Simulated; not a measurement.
# PtSnHf, r2SCANh: a self-consistent calculation at fixed positions

Program: an electronic-structure code (development build), plane waves with its own PAW datasets. The cell matches entry 1522662 of the Crystallography Open Database, at 1.010 times its volume per atom.

## Input

Lengths are in Å, energies in eV and positions fractional. Keys for the starting density, mixing and convergence are left out.

```yaml
crystal:
  lattice:
    - [0.0, 3.165437, 3.165437]
    - [3.165437, 0.0, 3.165437]
    - [3.165437, 3.165437, 0.0]
  atoms:
    - { symbol: Pt, position: [0.5, 0.5, 0.5] }
    - { symbol: Sn, position: [0.0, 0.0, 0.0] }
    - { symbol: Hf, position: [0.25, 0.25, 0.25] }
kpoints:
  mp_grid: { grid: [3, 3, 3], shift: [0, 0, 0] }
magnetization:
  spin_polarized: false
scf:
  occupations: { method: fermi_dirac }
hamiltonian:
  pseudopotentials: { kind: paw }
  xc: r2scanh
basis:
  ecutwfc: 500
```

## Result

The hybrid ran on the mesh above. Its free energy and density were then corrected to a 5×5×5 mesh, by adding the change that an r2SCAN run showed between the two meshes.

- Free energy: -34305.9353 eV per cell, -11435.3118 eV per atom (its zero depends on the PAW datasets)
- Valence electrons: 58
- k-points at the start of the run: 4
- Spin: not polarised

Electrons near each atom are the smooth valence density's integral over a sphere (radii in Å: Pt 1.40, Sn 1.40, Hf 1.40). The spheres may overlap, only waves up to 11 Å⁻¹ are summed, and the values aren't ionic charges.

| Atom | Electrons |
|---|---|
| Pt 1 | 17.10 |
| Sn 2 | 12.52 |
| Hf 3 | 24.21 |

Long-wave Fourier components of the smooth valence density, as its integral over the cell times exp(-iG·r), in electrons:

| h k l | d, Å | Re | Im |
|---|---|---|---|
| 0 1 0 | 3.655 | -3.24 | -19.4 |
| 1 0 0 | 3.655 | -3.24 | -19.4 |
| 1 1 1 | 3.655 | -3.24 | 19.4 |
| 0 0 1 | 3.655 | -3.24 | -19.4 |
| 0 1 1 | 3.165 | 1.97 | 0.00 |
| 1 0 1 | 3.165 | 1.97 | 0.00 |
| 1 1 0 | 3.165 | 1.97 | 0.00 |
| 1 -1 0 | 2.238 | 27.4 | 0.00 |
| 0 1 -1 | 2.238 | 27.4 | 0.00 |
| 1 0 -1 | 2.238 | 27.4 | 0.00 |
| 1 2 1 | 2.238 | 27.4 | 0.00 |
| 2 1 1 | 2.238 | 27.4 | 0.00 |
| 1 1 2 | 2.238 | 27.4 | 0.00 |
| 0 2 1 | 1.909 | -0.94 | 11.4 |

This state isn't known to be the ground state.
